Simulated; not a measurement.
# Nb2Cr4, r2SCAN: a self-consistent calculation at fixed positions

Program: an electronic-structure code (development build), plane waves with its own PAW datasets. The cell matches entry 1524739 of the Crystallography Open Database, at 0.980 times its volume per atom.

## Input

Lengths are in Å, energies in eV and positions fractional. Keys for the starting density, mixing and convergence are left out.

```yaml
crystal:
  lattice:
    - [0.0, 3.463, 3.463]
    - [3.463, 0.0, 3.463]
    - [3.463, 3.463, 0.0]
  atoms:
    - { symbol: Nb, position: [0.0, 0.0, 0.0] }
    - { symbol: Nb, position: [0.25, 0.25, 0.25] }
    - { symbol: Cr, position: [0.625, 0.625, 0.625] }
    - { symbol: Cr, position: [0.125, 0.625, 0.625] }
    - { symbol: Cr, position: [0.625, 0.625, 0.125] }
    - { symbol: Cr, position: [0.625, 0.125, 0.625] }
kpoints:
  mp_grid: { grid: [5, 5, 5], shift: [0.0, 0.0, 0.0] }
magnetization:
  spin_polarized: false
scf:
  occupations: { method: fermi_dirac, width: 0.0394 }
  lower_state_search: "off"
hamiltonian:
  pseudopotentials: { kind: paw }
  xc: r2scan
basis:
  ecutwfc: 500
```

## Result

- Free energy: -22657.2405 eV per cell, -3776.2068 eV per atom (its zero depends on the PAW datasets)
- Energy extrapolated to zero smearing: -22657.2269 eV per cell
- Valence electrons: 82
- k-points at the start of the run: 10
- Spin: not polarised

Electrons near each atom are the smooth valence density's integral over a sphere (radii in Å: Nb 1.40, Cr 1.40). The spheres may overlap, only waves up to 11 Å⁻¹ are summed, and the values aren't ionic charges.

| Atom | Electrons |
|---|---|
| Nb 1 | 11.35 |
| Nb 2 | 11.35 |
| Cr 3 | 13.98 |
| Cr 4 | 13.98 |
| Cr 5 | 13.98 |
| Cr 6 | 13.98 |

Long-wave Fourier components of the smooth valence density, as its integral over the cell times exp(-iG·r), in electrons:

| h k l | d, Å | Re | Im |
|---|---|---|---|
| 0 0 1 | 3.999 | -6.79 | 6.79 |
| 0 1 0 | 3.999 | -6.79 | 6.79 |
| 1 0 0 | 3.999 | -6.79 | 6.79 |
| 1 1 1 | 3.999 | -6.79 | -6.79 |
| 0 1 -1 | 2.449 | 10.3 | 0.00 |
| 1 0 -1 | 2.449 | 10.3 | 0.00 |
| 1 1 2 | 2.449 | 10.3 | 0.00 |
| 1 2 1 | 2.449 | 10.3 | 0.00 |
| 1 -1 0 | 2.449 | 10.3 | 0.00 |
| 2 1 1 | 2.449 | 10.3 | 0.00 |
| 0 1 2 | 2.088 | 13.6 | 13.6 |
| 0 2 1 | 2.088 | 13.6 | 13.6 |
| 1 0 2 | 2.088 | 13.6 | 13.6 |
| 1 2 0 | 2.088 | 13.6 | 13.6 |

This state isn't known to be the ground state.
